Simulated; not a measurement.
# Nb2NiCuS4, r2SCAN: a self-consistent calculation at fixed positions

Program: an electronic-structure code (development build), plane waves with its own PAW datasets. The cell is a known structure type with other elements put in, then strained and with its atoms displaced. It was generated, and needn't be a real material.

## Input

Lengths are in Å, energies in eV and positions fractional. Keys for the starting density, mixing and convergence are left out.

```yaml
crystal:
  lattice:
    - [0.097575, 5.421246, 0.013554]
    - [5.368172, 0.097575, 0.052282]
    - [2.681264, 2.746031, -5.047965]
  atoms:
    - { symbol: Nb, position: [0.756207, 0.250732, 0.493965] }
    - { symbol: Nb, position: [0.256576, 0.734502, 0.502855] }
    - { symbol: Ni, position: [0.017178, 0.001391, 0.985958] }
    - { symbol: Cu, position: [0.505087, 0.498698, 0.008332] }
    - { symbol: S, position: [0.627021, 0.631122, 0.239684] }
    - { symbol: S, position: [0.369174, 0.89129, 0.738527] }
    - { symbol: S, position: [0.101301, 0.110201, 0.255519] }
    - { symbol: S, position: [0.873734, 0.391482, 0.746408] }
kpoints:
  mp_grid: { grid: [4, 4, 4], shift: [0.5, 0.0, 0.5] }
magnetization:
  spin_polarized: true
scf:
  occupations: { method: fermi_dirac, width: 0.0189 }
hamiltonian:
  pseudopotentials: { kind: paw }
  xc: r2scan
basis:
  ecutwfc: 500
```

## Result

- Free energy: -25230.8399 eV per cell, -3153.8550 eV per atom (its zero depends on the PAW datasets)
- Energy extrapolated to zero smearing: -25230.8386 eV per cell
- Valence electrons: 87
- k-points at the start of the run: 32
- Spin: collinear
- Total spin moment of the cell: about 2.5 μB

Electrons near each atom are the smooth valence density's integral over a sphere (radii in Å: Nb 1.40, Ni 1.38, Cu 1.40, S 1.32). The spheres may overlap, only waves up to 11 Å⁻¹ are summed, and the values aren't ionic charges. The spin moments are the program's own, from other spheres that don't overlap.

| Atom | Electrons | Spin moment, μB |
|---|---|---|
| Nb 1 | 11.79 | 0.66 |
| Nb 2 | 11.80 | 0.66 |
| Ni 3 | 17.84 | -0.20 |
| Cu 4 | 18.71 | 0.01 |
| S 5 | 5.82 | 0.00 |
| S 6 | 5.80 | -0.01 |
| S 7 | 5.79 | -0.01 |
| S 8 | 5.75 | -0.01 |

Long-wave Fourier components of the smooth valence density, as its integral over the cell times exp(-iG·r), in electrons:

| h k l | d, Å | Re | Im |
|---|---|---|---|
| 0 0 1 | 5.080 | 12.8 | 0.33 |
| 1 0 0 | 4.790 | -0.49 | -0.74 |
| 0 1 0 | 4.783 | -1.53 | 0.10 |
| 1 0 1 | 4.772 | 0.12 | 1.17 |
| 0 1 1 | 4.706 | -0.60 | 1.80 |
| 1 1 1 | 3.883 | 14.0 | -3.02 |
| 1 -1 0 | 3.745 | 14.2 | -1.29 |
| 1 1 0 | 3.112 | 42.7 | -13.1 |
| 1 1 2 | 3.059 | 41.4 | 10.2 |
| 1 -1 1 | 3.030 | 43.1 | -13.3 |
| 1 -1 -1 | 2.999 | 40.8 | 6.87 |
| 0 1 -1 | 2.890 | -0.44 | -1.81 |
| 1 0 -1 | 2.878 | -2.00 | -2.45 |
| 1 0 2 | 2.866 | -1.77 | 3.13 |

This state isn't known to be the ground state.
